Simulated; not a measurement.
# BiCu6O8, a composed functional: a self-consistent calculation at fixed positions

Program: an electronic-structure code (development build), plane waves with its own PAW datasets. The cell is a known structure type with other elements put in, at an estimated volume. It was generated, and needn't be a real material.

## Input

Lengths are in Å, energies in eV and positions fractional. Keys for the starting density, mixing and convergence are left out.

```yaml
crystal:
  lattice:
    - [0.0, 4.64131, 4.64131]
    - [4.64131, 0.0, 4.64131]
    - [4.64131, 4.64131, 0.0]
  atoms:
    - { symbol: Bi, position: [0.0, 0.0, 0.0] }
    - { symbol: Cu, position: [0.5, 0.0, 0.0] }
    - { symbol: Cu, position: [0.5, 0.0, 0.5] }
    - { symbol: Cu, position: [0.0, 0.5, 0.5] }
    - { symbol: Cu, position: [0.0, 0.5, 0.0] }
    - { symbol: Cu, position: [0.5, 0.5, 0.0] }
    - { symbol: Cu, position: [0.0, 0.0, 0.5] }
    - { symbol: O, position: [0.145, 0.145, 0.145] }
    - { symbol: O, position: [0.435, 0.855, 0.855] }
    - { symbol: O, position: [0.145, 0.145, 0.565] }
    - { symbol: O, position: [0.855, 0.435, 0.855] }
    - { symbol: O, position: [0.565, 0.145, 0.145] }
    - { symbol: O, position: [0.855, 0.855, 0.855] }
    - { symbol: O, position: [0.145, 0.565, 0.145] }
    - { symbol: O, position: [0.855, 0.855, 0.435] }
kpoints:
  mp_grid: { grid: [4, 4, 4], shift: [0.0, 0.0, 0.0] }
magnetization:
  spin_polarized: false
scf:
  occupations: { method: fermi_dirac }
  lower_state_search: "off"
hamiltonian:
  pseudopotentials: { kind: paw }
  xc:
    exchange: { pbe: { weight: 1.0, kappa: 0.806, mu: 0.2494 } }
    correlation: { pbe: { weight: 1.0, beta: 0.0425 } }
basis:
  ecutwfc: 420
```

## Result

- Free energy: -56891.3967 eV per cell, -3792.7598 eV per atom (its zero depends on the PAW datasets)
- Energy extrapolated to zero smearing: -56891.2570 eV per cell
- Valence electrons: 177
- k-points at the start of the run: 8
- Spin: not polarised

Electrons near each atom are the smooth valence density's integral over a sphere (radii in Å: Bi 1.40, Cu 1.40, O 0.95). The spheres may overlap, only waves up to 11 Å⁻¹ are summed, and the values aren't ionic charges.

| Atom | Electrons |
|---|---|
| Bi 1 | 12.68 |
| Cu 2 | 19.13 |
| Cu 3 | 19.13 |
| Cu 4 | 19.13 |
| Cu 5 | 19.13 |
| Cu 6 | 19.13 |
| Cu 7 | 19.13 |
| O 8 | 5.66 |
| O 9 | 5.66 |
| O 10 | 5.66 |
| O 11 | 5.66 |
| O 12 | 5.66 |
| O 13 | 5.66 |
| O 14 | 5.66 |
| O 15 | 5.66 |

Long-wave Fourier components of the smooth valence density, as its integral over the cell times exp(-iG·r), in electrons:

| h k l | d, Å | Re | Im |
|---|---|---|---|
| 0 0 1 | 5.359 | 22.0 | 0.00 |
| 0 1 0 | 5.359 | 22.0 | 0.00 |
| 1 0 0 | 5.359 | 22.0 | 0.00 |
| 1 1 1 | 5.359 | 22.0 | 0.00 |
| 0 1 1 | 4.641 | -33.2 | 0.00 |
| 1 0 1 | 4.641 | -33.2 | 0.00 |
| 1 1 0 | 4.641 | -33.2 | 0.00 |
| 0 1 -1 | 3.282 | -19.1 | 0.00 |
| 1 0 -1 | 3.282 | -19.1 | 0.00 |
| 1 1 2 | 3.282 | -19.1 | 0.00 |
| 1 2 1 | 3.282 | -19.1 | 0.00 |
| 1 -1 0 | 3.282 | -19.1 | 0.00 |
| 2 1 1 | 3.282 | -19.1 | 0.00 |
| 0 1 2 | 2.799 | -4.43 | 0.00 |

This state isn't known to be the ground state.
